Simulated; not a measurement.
# CeV2, PBE: a self-consistent calculation at fixed positions

Program: an electronic-structure code (development build), plane waves with its own PAW datasets. The cell is a known structure type with other elements put in, at an estimated volume. It was generated, and needn't be a real material.

## Input

Lengths are in Å, energies in eV and positions fractional. Keys for the starting density, mixing and convergence are left out.

```yaml
crystal:
  lattice:
    - [2.6313449, 4.55762073, 0.0]
    - [-2.6313449, 4.55762073, 0.0]
    - [0.0, 0.0, 5.0188714]
  atoms:
    - { symbol: Ce, position: [0.0, 0.0, 0.0], spin: 1.0 }
    - { symbol: V, position: [0.3333, 0.3334, 0.5], spin: -2.0 }
    - { symbol: V, position: [0.6667, 0.6666, 0.5], spin: 2.0 }
kpoints:
  mp_grid: { grid: [4, 4, 4], shift: [0.0, 0.0, 0.0] }
magnetization:
  spin_polarized: true
scf:
  occupations: { method: tetrahedron }
hamiltonian:
  pseudopotentials: { kind: paw }
  xc: pbe
basis:
  ecutwfc: 420
```

## Result

- Free energy: -12395.0811 eV per cell, -4131.6937 eV per atom (its zero depends on the PAW datasets)
- Valence electrons: 38
- k-points at the start of the run: 36 (the crystal's symmetry wasn't imposed)
- Spin: collinear
- Total spin moment of the cell: about 1.6 μB

Electrons near each atom are the smooth valence density's integral over a sphere (radii in Å: Ce 1.40, V 1.40). The spheres may overlap, only waves up to 11 Å⁻¹ are summed, and the values aren't ionic charges. The spin moments are the program's own, from other spheres that don't overlap.

| Atom | Electrons | Spin moment, μB |
|---|---|---|
| Ce 1 | 9.13 | 1.25 |
| V 2 | 11.62 | -2.76 |
| V 3 | 11.63 | 2.84 |

Long-wave Fourier components of the smooth valence density, as its integral over the cell times exp(-iG·r), in electrons:

| h k l | d, Å | Re | Im |
|---|---|---|---|
| 0 0 1 | 5.019 | -13.6 | 0.00 |
| 0 1 0 | 4.558 | -2.95 | 0.00 |
| 1 0 0 | 4.558 | -2.94 | 0.00 |
| 1 1 0 | 4.558 | -2.94 | 0.00 |
| 0 1 1 | 3.374 | 14.3 | 0.00 |
| 0 1 -1 | 3.374 | 14.3 | 0.00 |
| 1 0 1 | 3.374 | 14.3 | 0.00 |
| 1 0 -1 | 3.374 | 14.3 | 0.00 |
| 1 1 1 | 3.374 | 14.3 | 0.00 |
| 1 1 -1 | 3.374 | 14.3 | 0.00 |
| 1 -1 0 | 2.631 | 18.6 | 0.00 |
| 1 2 0 | 2.631 | 18.6 | 0.00 |
| 2 1 0 | 2.631 | 18.6 | 0.00 |
| 0 0 2 | 2.509 | 18.0 | 0.00 |

This state isn't known to be the ground state. An open f shell has many self-consistent states, and a run often ends in a higher one.
